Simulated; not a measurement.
# Tl2F6NaMoHgN2Cl2, r2SCAN: a self-consistent calculation at fixed positions

Program: an electronic-structure code (development build), plane waves with its own PAW datasets. The cell is a stack of two films. It was generated, and needn't be a real material.

## Input

Lengths are in Å, energies in eV and positions fractional. Keys for the starting density, mixing and convergence are left out.

```yaml
crystal:
  lattice:
    - [6.025256, 0.026683, 0.004854]
    - [0.026683, 6.025841, -0.000354]
    - [0.007244, -0.000529, 8.926367]
  atoms:
    - { symbol: Tl, position: [0.738379, 0.809372, 0.126693] }
    - { symbol: Tl, position: [0.20009, 0.326277, 0.148682] }
    - { symbol: F, position: [0.988476, 0.067529, 0.408889] }
    - { symbol: F, position: [0.725437, 0.342305, 0.128375] }
    - { symbol: F, position: [0.459157, 0.564018, 0.401901] }
    - { symbol: F, position: [0.21603, 0.813484, 0.145714] }
    - { symbol: F, position: [0.468315, 0.037246, 0.395961] }
    - { symbol: F, position: [0.954903, 0.548167, 0.38938] }
    - { symbol: Na, position: [0.748619, 0.289705, 0.396533] }
    - { symbol: Mo, position: [0.209311, 0.784155, 0.415616] }
    - { symbol: Hg, position: [0.953827, 0.348375, 0.621369] }
    - { symbol: "N", position: [0.197582, 0.128991, 0.636843] }
    - { symbol: "N", position: [0.702999, 0.624198, 0.623994] }
    - { symbol: Cl, position: [0.167299, 0.60639, 0.848902] }
    - { symbol: Cl, position: [0.673206, 0.119589, 0.847685] }
kpoints:
  mp_grid: { grid: [3, 3, 2], shift: [0.0, 0.0, 0.0] }
magnetization:
  spin_polarized: false
scf:
  occupations: { method: fermi_dirac }
  lower_state_search: "off"
hamiltonian:
  pseudopotentials: { kind: paw }
  xc: r2scan
total_charge: 1
basis:
  ecutwfc: 500
```

## Result

- Free energy: -50988.0516 eV per cell, -3399.2034 eV per atom (its zero depends on the PAW datasets)
- Energy extrapolated to zero smearing: -50987.7389 eV per cell
- Valence electrons: 134
- k-points at the start of the run: 10
- Spin: not polarised

Electrons near each atom are the smooth valence density's integral over a sphere (radii in Å: Tl 1.40, F 0.96, Na 1.40, Mo 1.40, Hg 1.40, N 1.02, Cl 1.28). The spheres may overlap, only waves up to 11 Å⁻¹ are summed, and the values aren't ionic charges.

| Atom | Electrons |
|---|---|
| Tl 1 | 11.02 |
| Tl 2 | 11.05 |
| F 3 | 6.69 |
| F 4 | 6.59 |
| F 5 | 6.65 |
| F 6 | 6.58 |
| F 7 | 6.63 |
| F 8 | 6.70 |
| Na 9 | 8.85 |
| Mo 10 | 11.96 |
| Hg 11 | 18.69 |
| N 12 | 4.29 |
| N 13 | 4.13 |
| Cl 14 | 5.97 |
| Cl 15 | 5.91 |

Long-wave Fourier components of the smooth valence density, as its integral over the cell times exp(-iG·r), in electrons:

| h k l | d, Å | Re | Im |
|---|---|---|---|
| 0 0 1 | 8.926 | -27.8 | -25.6 |
| 0 1 0 | 6.026 | -12.0 | -10.1 |
| 1 0 0 | 6.025 | 22.7 | 2.15 |
| 1 0 1 | 4.998 | -16.8 | 8.97 |
| 0 1 -1 | 4.995 | -6.15 | 12.1 |
| 0 1 1 | 4.994 | 15.8 | 2.89 |
| 1 0 -1 | 4.990 | -7.31 | -6.09 |
| 0 0 2 | 4.463 | 6.06 | -5.06 |
| 1 1 0 | 4.280 | 3.96 | -15.7 |
| 1 -1 0 | 4.242 | -25.8 | 6.35 |
| 1 1 1 | 3.861 | -4.69 | 15.1 |
| 1 1 -1 | 3.857 | -14.9 | 31.6 |
| 1 -1 1 | 3.833 | 6.20 | -0.77 |
| 1 -1 -1 | 3.829 | 21.8 | 6.71 |

This state isn't known to be the ground state.
